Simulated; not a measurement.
# Gd6Br5C3, a composed functional: a self-consistent calculation at fixed positions

Program: an electronic-structure code (development build), plane waves with its own PAW datasets. The cell is a known structure type with other elements put in, then strained and with its atoms displaced. It was generated, and needn't be a real material.

## Input

Lengths are in Å, energies in eV and positions fractional. Keys for the starting density, mixing and convergence are left out.

```yaml
crystal:
  lattice:
    - [-0.002221, 3.839328, -0.023968]
    - [8.704256, -1.924677, 0.059016]
    - [-0.478193, 1.98519, -10.515545]
  atoms:
    - { symbol: Gd, position: [0.654627, 0.829226, 0.463504] }
    - { symbol: Gd, position: [0.321064, 0.177834, 0.544883] }
    - { symbol: Br, position: [0.597232, 0.37379, 0.131269] }
    - { symbol: Br, position: [0.386178, 0.620272, 0.8755] }
    - { symbol: Br, position: [0.244329, 0.743812, 0.240677] }
    - { symbol: Br, position: [0.721699, 0.254283, 0.761627] }
    - { symbol: Gd, position: [0.073289, 0.440471, 0.336702] }
    - { symbol: Gd, position: [0.914223, 0.564861, 0.663051] }
    - { symbol: C, position: [0.116726, 0.884914, 0.629655] }
    - { symbol: C, position: [0.886984, 0.12499, 0.374216] }
    - { symbol: C, position: [0.469157, 0.485594, 0.503471] }
    - { symbol: Br, position: [0.010771, 0.000946, 0.007057] }
    - { symbol: Gd, position: [0.4435, 0.075594, 0.226136] }
    - { symbol: Gd, position: [0.565622, 0.923541, 0.781151] }
kpoints:
  mp_grid: { grid: [5, 2, 2], shift: [0.5, 0.0, 0.5] }
magnetization:
  spin_polarized: false
scf:
  occupations: { method: fermi_dirac }
  lower_state_search: "off"
hamiltonian:
  pseudopotentials: { kind: paw }
  xc: { exchange: { rpw86: 0.1, rpbe: 0.9 }, correlation: lyp }
basis:
  ecutwfc: 420
```

## Result

- Free energy: -70734.8397 eV per cell, -5052.4885 eV per atom (its zero depends on the PAW datasets)
- Energy extrapolated to zero smearing: -70733.9297 eV per cell
- Valence electrons: 155
- k-points at the start of the run: 10
- Spin: not polarised

Electrons near each atom are the smooth valence density's integral over a sphere (radii in Å: Gd 1.40, Br 1.40, C 1.06). The spheres may overlap, only waves up to 11 Å⁻¹ are summed, and the values aren't ionic charges.

| Atom | Electrons |
|---|---|
| Gd 1 | 15.81 |
| Gd 2 | 15.81 |
| Br 3 | 6.18 |
| Br 4 | 6.17 |
| Br 5 | 6.19 |
| Br 6 | 6.19 |
| Gd 7 | 15.84 |
| Gd 8 | 15.82 |
| C 9 | 3.59 |
| C 10 | 3.58 |
| C 11 | 3.52 |
| Br 12 | 6.17 |
| Gd 13 | 15.89 |
| Gd 14 | 15.87 |

Long-wave Fourier components of the smooth valence density, as its integral over the cell times exp(-iG·r), in electrons:

| h k l | d, Å | Re | Im |
|---|---|---|---|
| 0 0 1 | 10.500 | -37.6 | 0.38 |
| 0 1 0 | 8.692 | 12.6 | -0.50 |
| 0 1 -1 | 6.869 | 21.3 | 0.48 |
| 0 1 1 | 6.535 | -9.50 | 0.76 |
| 0 0 2 | 5.250 | -17.5 | -0.57 |
| 0 1 -2 | 4.598 | 9.14 | 0.15 |
| 0 1 2 | 4.396 | -6.05 | 0.20 |
| 0 2 0 | 4.346 | 18.2 | 0.58 |
| 0 2 -1 | 4.090 | 6.84 | 0.24 |
| 0 2 1 | 3.946 | 8.75 | -1.58 |
| 1 -1 1 | 3.706 | -4.10 | 1.29 |
| 1 0 1 | 3.691 | -18.8 | -0.03 |
| 1 0 0 | 3.689 | -14.7 | -0.76 |
| 1 -1 0 | 3.676 | -17.2 | 0.27 |

This state isn't known to be the ground state.
